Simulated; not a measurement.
# H7N4Na4, PBE: a self-consistent calculation at fixed positions

Program: an electronic-structure code (development build), plane waves with its own PAW datasets. The cell is a crystal's, with a point defect. It was generated, and needn't be a real material.

## Input

Lengths are in Å, energies in eV and positions fractional. Keys for the starting density, mixing and convergence are left out.

```yaml
crystal:
  lattice:
    - [-4.468754, -0.000784, 4.003906]
    - [4.452182, 0.008143, 3.985509]
    - [-0.003071, 5.190929, 3.99948]
  atoms:
    - { symbol: H, position: [0.322195, 0.406131, 0.89496] }
    - { symbol: H, position: [0.29877, 0.208147, 0.122669] }
    - { symbol: H, position: [0.57711, 0.667737, 0.107509] }
    - { symbol: H, position: [0.792888, 0.711938, 0.879929] }
    - { symbol: H, position: [0.47119, 0.062304, 0.363021] }
    - { symbol: H, position: [0.142882, 0.590618, 0.403794] }
    - { symbol: H, position: [0.979361, 0.560711, 0.609955] }
    - { symbol: "N", position: [0.245056, 0.249078, 0.99275] }
    - { symbol: "N", position: [0.76224, 0.776312, 0.996671] }
    - { symbol: "N", position: [0.515398, 0.010744, 0.513742] }
    - { symbol: "N", position: [0.974283, 0.491548, 0.502329] }
    - { symbol: Na, position: [0.863691, 0.866707, 0.275777] }
    - { symbol: Na, position: [0.143046, 0.140458, 0.704025] }
    - { symbol: Na, position: [0.892927, 0.400831, 0.219558] }
    - { symbol: Na, position: [0.602671, 0.117813, 0.789105] }
kpoints:
  mp_grid: { grid: [4, 4, 4], shift: [0.5, 0.0, 0.5] }
magnetization:
  spin_polarized: false
scf:
  occupations: { method: fermi_dirac }
hamiltonian:
  pseudopotentials: { kind: paw }
  xc: pbe
basis:
  ecutwfc: 420
```

## Result

- Free energy: -7592.9830 eV per cell, -506.1989 eV per atom (its zero depends on the PAW datasets)
- Energy extrapolated to zero smearing: -7592.8737 eV per cell
- Valence electrons: 63
- k-points at the start of the run: 32
- Spin: not polarised

Electrons near each atom are the smooth valence density's integral over a sphere (radii in Å: H 0.66, N 1.02, Na 1.40). The spheres may overlap, only waves up to 11 Å⁻¹ are summed, and the values aren't ionic charges.

| Atom | Electrons |
|---|---|
| H 1 | 1.43 |
| H 2 | 1.05 |
| H 3 | 1.03 |
| H 4 | 1.11 |
| H 5 | 0.91 |
| H 6 | 1.24 |
| H 7 | 1.10 |
| N 8 | 5.49 |
| N 9 | 5.34 |
| N 10 | 4.76 |
| N 11 | 5.44 |
| Na 12 | 8.39 |
| Na 13 | 8.37 |
| Na 14 | 8.39 |
| Na 15 | 8.43 |

Long-wave Fourier components of the smooth valence density, as its integral over the cell times exp(-iG·r), in electrons:

| h k l | d, Å | Re | Im |
|---|---|---|---|
| 0 0 1 | 5.187 | 0.56 | -0.04 |
| 1 0 1 | 5.170 | 7.84 | -9.73 |
| 1 0 0 | 5.170 | 9.93 | 9.71 |
| 0 1 1 | 5.160 | 10.6 | 9.78 |
| 0 1 0 | 5.148 | 8.80 | -10.1 |
| 1 -1 0 | 4.460 | 0.67 | -1.40 |
| 1 1 1 | 3.995 | -0.62 | 1.09 |
| 1 -1 -1 | 3.385 | 11.9 | 0.75 |
| 1 -1 1 | 3.379 | 12.9 | 1.00 |
| 1 1 2 | 3.168 | -23.1 | 0.81 |
| 1 1 0 | 3.162 | -22.6 | 1.65 |
| 0 1 2 | 2.992 | -11.0 | 10.1 |
| 1 0 2 | 2.992 | -11.3 | -12.2 |
| 1 0 -1 | 2.992 | -12.5 | 11.7 |

This state isn't known to be the ground state.
